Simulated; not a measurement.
# Ca4O4Co2, r2SCAN: a self-consistent calculation at fixed positions

Program: an electronic-structure code (development build), plane waves with its own PAW datasets. The cell is a known structure type with other elements put in, at an estimated volume. It was generated, and needn't be a real material.

## Input

Lengths are in Å, energies in eV and positions fractional. Keys for the starting density, mixing and convergence are left out.

```yaml
crystal:
  lattice:
    - [3.71972159, 3.71972159, 0.0]
    - [5.57958188, 1.85986029, -5.8688732]
    - [1.85986029, 5.57958188, -5.8688732]
  atoms:
    - { symbol: Ca, position: [0.1902, 0.1549, 0.1549] }
    - { symbol: Ca, position: [0.6902, 0.6549, 0.6549] }
    - { symbol: Ca, position: [0.3098, 0.3451, 0.3451] }
    - { symbol: Ca, position: [0.8098, 0.8451, 0.8451] }
    - { symbol: O, position: [0.2546, 0.8727, 0.8727] }
    - { symbol: O, position: [0.7546, 0.3727, 0.3727] }
    - { symbol: O, position: [0.2454, 0.6273, 0.6273] }
    - { symbol: O, position: [0.7454, 0.1273, 0.1273] }
    - { symbol: Co, position: [0.0, 0.0, 0.0] }
    - { symbol: Co, position: [0.5, 0.5, 0.5] }
kpoints:
  mp_grid: { grid: [5, 4, 4], shift: [0.5, 0.5, 0.5] }
magnetization:
  spin_polarized: true
scf:
  occupations: { method: fermi_dirac }
hamiltonian:
  pseudopotentials: { kind: paw }
  xc: r2scan
basis:
  ecutwfc: 500
```

## Result

- Free energy: -19825.7584 eV per cell, -1982.5758 eV per atom (its zero depends on the PAW datasets)
- Energy extrapolated to zero smearing: -19825.6884 eV per cell
- Valence electrons: 98
- k-points at the start of the run: 26
- Spin: collinear
- Total spin moment of the cell: about 2.0 μB

Electrons near each atom are the smooth valence density's integral over a sphere (radii in Å: Ca 1.40, O 0.95, Co 1.39). The spheres may overlap, only waves up to 11 Å⁻¹ are summed, and the values aren't ionic charges. The spin moments are the program's own, from other spheres that don't overlap.

| Atom | Electrons | Spin moment, μB |
|---|---|---|
| Ca 1 | 8.45 | -0.09 |
| Ca 2 | 8.45 | -0.09 |
| Ca 3 | 8.45 | -0.09 |
| Ca 4 | 8.45 | -0.09 |
| O 5 | 5.98 | 0.10 |
| O 6 | 5.98 | 0.10 |
| O 7 | 5.98 | 0.10 |
| O 8 | 5.98 | 0.10 |
| Co 9 | 19.78 | 1.21 |
| Co 10 | 19.78 | 1.21 |

Long-wave Fourier components of the smooth valence density, as its integral over the cell times exp(-iG·r), in electrons:

| h k l | d, Å | Re | Im |
|---|---|---|---|
| 0 1 1 | 5.869 | 18.6 | 0.00 |
| 1 0 1 | 3.546 | 26.5 | 0.00 |
| 1 1 0 | 3.546 | 26.5 | 0.00 |
| 1 1 2 | 3.546 | 26.5 | 0.00 |
| 1 2 1 | 3.546 | 26.5 | 0.00 |
| 0 2 2 | 2.934 | -8.54 | 0.00 |
| 1 2 3 | 2.696 | 31.3 | 0.00 |
| 1 3 2 | 2.696 | 31.3 | 0.00 |
| 1 0 -1 | 2.696 | 31.3 | 0.00 |
| 1 -1 0 | 2.696 | 31.3 | 0.00 |
| 0 1 -1 | 2.630 | 59.5 | 0.00 |
| 2 2 2 | 2.630 | 59.5 | 0.00 |
| 0 0 2 | 2.400 | 14.6 | 0.00 |
| 0 2 0 | 2.400 | 14.6 | 0.00 |

This state isn't known to be the ground state.
